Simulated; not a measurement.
# NaF6P, PBE: a self-consistent calculation at fixed positions

Program: an electronic-structure code (development build), plane waves with its own PAW datasets. The cell is strained, with displaced atoms. It was generated, and needn't be a real material.

## Input

Lengths are in Å, energies in eV and positions fractional. Keys for the starting density, mixing and convergence are left out.

```yaml
crystal:
  lattice:
    - [0.012547, 3.852746, 3.851448]
    - [3.829989, 0.058393, 3.805602]
    - [3.834262, 3.811173, 0.05412]
  atoms:
    - { symbol: Na, position: [0.499204, 0.498529, 0.489136] }
    - { symbol: F, position: [0.77127, 0.201273, 0.221799] }
    - { symbol: F, position: [0.185626, 0.802097, 0.241195] }
    - { symbol: F, position: [0.189231, 0.800051, 0.823489] }
    - { symbol: F, position: [0.782678, 0.18141, 0.805858] }
    - { symbol: F, position: [0.203262, 0.187245, 0.810549] }
    - { symbol: F, position: [0.816417, 0.760753, 0.21685] }
    - { symbol: P, position: [0.000672, 0.000489, 0.012366] }
kpoints:
  mp_grid: { grid: [4, 4, 4], shift: [0.0, 0.0, 0.0] }
magnetization:
  spin_polarized: false
scf:
  occupations: { method: gaussian, width: 0.0272 }
  lower_state_search: "off"
hamiltonian:
  pseudopotentials: { kind: paw }
  xc: pbe
total_charge: -1
basis:
  ecutwfc: 420
```

## Result

- Free energy: -7088.3208 eV per cell, -886.0401 eV per atom (its zero depends on the PAW datasets)
- Energy extrapolated to zero smearing: -7088.3197 eV per cell
- Valence electrons: 57
- k-points at the start of the run: 36
- Spin: not polarised

Electrons near each atom are the smooth valence density's integral over a sphere (radii in Å: Na 1.40, F 0.96, P 1.39). The spheres may overlap, only waves up to 11 Å⁻¹ are summed, and the values aren't ionic charges.

| Atom | Electrons |
|---|---|
| Na 1 | 8.52 |
| F 2 | 6.90 |
| F 3 | 6.91 |
| F 4 | 6.99 |
| F 5 | 6.87 |
| F 6 | 6.98 |
| F 7 | 6.89 |
| P 8 | 13.06 |

Long-wave Fourier components of the smooth valence density, as its integral over the cell times exp(-iG·r), in electrons:

| h k l | d, Å | Re | Im |
|---|---|---|---|
| 1 1 1 | 4.447 | 4.96 | -0.81 |
| 1 0 0 | 4.428 | 6.41 | 0.53 |
| 0 0 1 | 4.364 | 5.14 | -1.99 |
| 0 1 0 | 4.357 | 6.37 | 0.66 |
| 0 1 1 | 3.826 | 23.5 | 1.60 |
| 1 0 1 | 3.802 | 22.6 | -1.12 |
| 1 1 0 | 3.800 | 23.1 | 2.31 |
| 2 1 1 | 2.724 | 0.17 | 0.91 |
| 1 1 2 | 2.703 | 0.23 | 2.76 |
| 1 2 1 | 2.699 | 0.69 | -0.31 |
| 1 0 -1 | 2.693 | 0.92 | -0.31 |
| 1 -1 0 | 2.691 | 0.90 | -3.80 |
| 0 1 -1 | 2.653 | 0.60 | -2.75 |
| 1 2 2 | 2.314 | -11.1 | 0.49 |

This state isn't known to be the ground state.
